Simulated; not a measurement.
# SSn3, HSE06 with spin-orbit coupling: a self-consistent calculation at fixed positions

Program: an electronic-structure code (development build), plane waves with its own PAW datasets. The cell is a known structure type with other elements put in, then strained and with its atoms displaced. It was generated, and needn't be a real material.

## Input

Lengths are in Å, energies in eV and positions fractional. Keys for the starting density, mixing and convergence are left out.

```yaml
crystal:
  lattice:
    - [4.425902, 0.014972, 0.0749]
    - [0.014972, 4.570986, 0.020953]
    - [0.0749, 0.020953, 4.44702]
  atoms:
    - { symbol: S, position: [0.998755, 0.018663, 0.9933] }
    - { symbol: Sn, position: [0.986789, 0.498099, 0.497615] }
    - { symbol: Sn, position: [0.500109, 0.011185, 0.508731] }
    - { symbol: Sn, position: [0.502078, 0.499393, 0.996] }
kpoints:
  mp_grid: { grid: [2, 2, 2], shift: [0, 0, 0] }
magnetization:
  noncollinear: true
  spin_orbit: true
scf:
  occupations: { method: fermi_dirac }
hamiltonian:
  pseudopotentials: { kind: paw_fr }
  xc: hse06
basis:
  ecutwfc: 420
```

## Result

The hybrid ran on the mesh above. Its free energy and density were then corrected to a 4×4×4 mesh, by adding the change that a PBE run showed between the two meshes.

- Free energy: -18980.3332 eV per cell, -4745.0833 eV per atom (its zero depends on the PAW datasets)
- Valence electrons: 48
- k-points at the start of the run: 8
- Spin: spinor wavefunctions, with every site's spin moment under 0.01 μB

Electrons near each atom are the smooth valence density's integral over a sphere (radii in Å: S 1.32, Sn 1.40). The spheres may overlap, only waves up to 11 Å⁻¹ are summed, and the values aren't ionic charges.

| Atom | Electrons |
|---|---|
| S 1 | 5.18 |
| Sn 2 | 12.16 |
| Sn 3 | 12.17 |
| Sn 4 | 12.16 |

Long-wave Fourier components of the smooth valence density, as its integral over the cell times exp(-iG·r), in electrons:

| h k l | d, Å | Re | Im |
|---|---|---|---|
| 0 1 0 | 4.571 | -6.55 | -1.41 |
| 0 0 1 | 4.445 | -6.43 | 0.85 |
| 1 0 0 | 4.424 | -6.47 | 1.05 |
| 0 1 1 | 3.201 | -5.53 | 0.83 |
| 1 0 1 | 3.190 | -5.53 | -1.27 |
| 1 1 0 | 3.189 | -5.51 | -0.60 |
| 0 1 -1 | 3.172 | -5.59 | -0.17 |
| 1 -1 0 | 3.169 | -5.53 | -0.97 |
| 1 0 -1 | 3.084 | -5.41 | 0.11 |
| 1 1 1 | 2.630 | 23.4 | -0.14 |
| 1 -1 1 | 2.602 | 23.2 | 1.10 |
| 1 -1 -1 | 2.559 | 22.7 | 1.12 |
| 1 1 -1 | 2.554 | 22.7 | -0.09 |
| 0 2 0 | 2.285 | 19.7 | -0.96 |

This state isn't known to be the ground state.
